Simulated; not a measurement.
# O, PBE: a self-consistent calculation at fixed positions

Program: an electronic-structure code (development build), plane waves with its own PAW datasets. The system is an isolated atom, molecule or cluster in a periodic box.

## Input

Lengths are in Å, energies in eV and positions fractional. Keys for the starting density, mixing and convergence are left out.

```yaml
crystal:
  lattice:
    - [11.648067, 0.0, 0.0]
    - [0.0, 8.813423, 0.0]
    - [0.0, 0.0, 9.129178]
  atoms:
    - { symbol: O, position: [0.379119, 0.69043, 0.945733] }
kpoints:
  mp_grid: { grid: [1, 1, 1], shift: [0.0, 0.0, 0.0] }
magnetization:
  spin_polarized: false
scf:
  occupations: { method: fermi_dirac }
  lower_state_search: "off"
hamiltonian:
  pseudopotentials: { kind: paw }
  xc: pbe
basis:
  ecutwfc: 420
```

## Result

- Free energy: -560.3394 eV per cell, -560.3394 eV per atom (its zero depends on the PAW datasets)
- Energy extrapolated to zero smearing: -560.1484 eV per cell
- Valence electrons: 6
- k-points at the start of the run: 1
- Spin: not polarised

Electrons near each atom are the smooth valence density's integral over a sphere (radii in Å: O 0.95). The spheres may overlap, only waves up to 11 Å⁻¹ are summed, and the values aren't ionic charges.

| Atom | Electrons |
|---|---|
| O 1 | 5.00 |

Long-wave Fourier components of the smooth valence density, as its integral over the cell times exp(-iG·r), in electrons:

| h k l | d, Å | Re | Im |
|---|---|---|---|
| 1 0 0 | 11.648 | -4.24 | -4.02 |
| 0 0 1 | 9.129 | 5.42 | 1.92 |
| 0 1 0 | 8.813 | -2.10 | 5.34 |
| 1 0 1 | 7.185 | -2.54 | -4.99 |
| 1 0 -1 | 7.185 | -5.12 | -2.28 |
| 1 1 0 | 7.028 | 5.06 | -2.36 |
| 1 -1 0 | 7.028 | -2.10 | 5.18 |
| 0 1 1 | 6.341 | -3.61 | 4.15 |
| 0 1 -1 | 6.341 | -0.18 | 5.50 |
| 2 0 0 | 5.824 | 0.28 | 5.40 |
| 1 1 1 | 5.569 | 5.34 | -0.51 |
| 1 1 -1 | 5.569 | 3.82 | -3.76 |
| 1 -1 1 | 5.569 | -3.56 | 4.01 |
| 1 -1 -1 | 5.569 | -0.24 | 5.35 |

This state isn't known to be the ground state.
